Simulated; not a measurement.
# Ag4Sm4, PBE: a self-consistent calculation at fixed positions

Program: an electronic-structure code (development build), plane waves with its own PAW datasets. The cell is strained, with displaced atoms. It was generated, and needn't be a real material.

## Input

Lengths are in Å, energies in eV and positions fractional. Keys for the starting density, mixing and convergence are left out.

```yaml
crystal:
  lattice:
    - [3.692414, 3.688271, -3.763982]
    - [-3.746138, 3.729857, 3.751845]
    - [3.712847, -0.032931, 3.751484]
  atoms:
    - { symbol: Ag, position: [0.989081, 0.002241, 0.99433] }
    - { symbol: Ag, position: [0.506867, 0.510589, 0.035972] }
    - { symbol: Ag, position: [0.756727, 0.279104, 0.497891] }
    - { symbol: Ag, position: [0.261219, 0.744388, 0.501127] }
    - { symbol: Sm, position: [0.256339, 0.262242, 0.490295] }
    - { symbol: Sm, position: [0.764302, 0.738354, 0.518834] }
    - { symbol: Sm, position: [0.477478, 0.005783, 0.988981] }
    - { symbol: Sm, position: [0.010719, 0.509594, 0.979802] }
kpoints:
  mp_grid: { grid: [3, 3, 4], shift: [0.5, 0.5, 0.5] }
magnetization:
  spin_polarized: false
scf:
  occupations: { method: fermi_dirac }
  lower_state_search: "off"
hamiltonian:
  pseudopotentials: { kind: paw }
  xc: pbe
basis:
  ecutwfc: 420
```

## Result

- Free energy: -63324.3575 eV per cell, -7915.5447 eV per atom (its zero depends on the PAW datasets)
- Energy extrapolated to zero smearing: -63322.7002 eV per cell
- Valence electrons: 140
- k-points at the start of the run: 18
- Spin: not polarised

Electrons near each atom are the smooth valence density's integral over a sphere (radii in Å: Ag 1.40, Sm 1.40). The spheres may overlap, only waves up to 11 Å⁻¹ are summed, and the values aren't ionic charges.

| Atom | Electrons |
|---|---|
| Ag 1 | 18.08 |
| Ag 2 | 18.09 |
| Ag 3 | 18.09 |
| Ag 4 | 18.10 |
| Sm 5 | 13.68 |
| Sm 6 | 13.68 |
| Sm 7 | 13.66 |
| Sm 8 | 13.69 |

Long-wave Fourier components of the smooth valence density, as its integral over the cell times exp(-iG·r), in electrons:

| h k l | d, Å | Re | Im |
|---|---|---|---|
| 0 1 0 | 6.095 | -5.70 | 1.50 |
| 1 0 0 | 6.050 | 0.27 | -0.90 |
| 1 -1 0 | 5.287 | 0.22 | -2.59 |
| 0 0 1 | 5.278 | -0.45 | 0.01 |
| 1 0 -1 | 4.009 | 1.60 | -5.21 |
| 0 1 -1 | 3.998 | 7.45 | -2.42 |
| 0 1 1 | 3.981 | 3.29 | 4.07 |
| 1 0 1 | 3.945 | -1.05 | 4.08 |
| 1 -1 -1 | 3.755 | 15.9 | 5.68 |
| 1 -1 1 | 3.716 | 16.6 | -2.53 |
| 1 1 0 | 3.709 | 16.1 | -2.92 |
| 1 -2 0 | 3.193 | 3.04 | -0.63 |
| 2 -1 0 | 3.174 | 5.28 | 5.34 |
| 1 1 -1 | 3.053 | 0.39 | 6.33 |

This state isn't known to be the ground state.
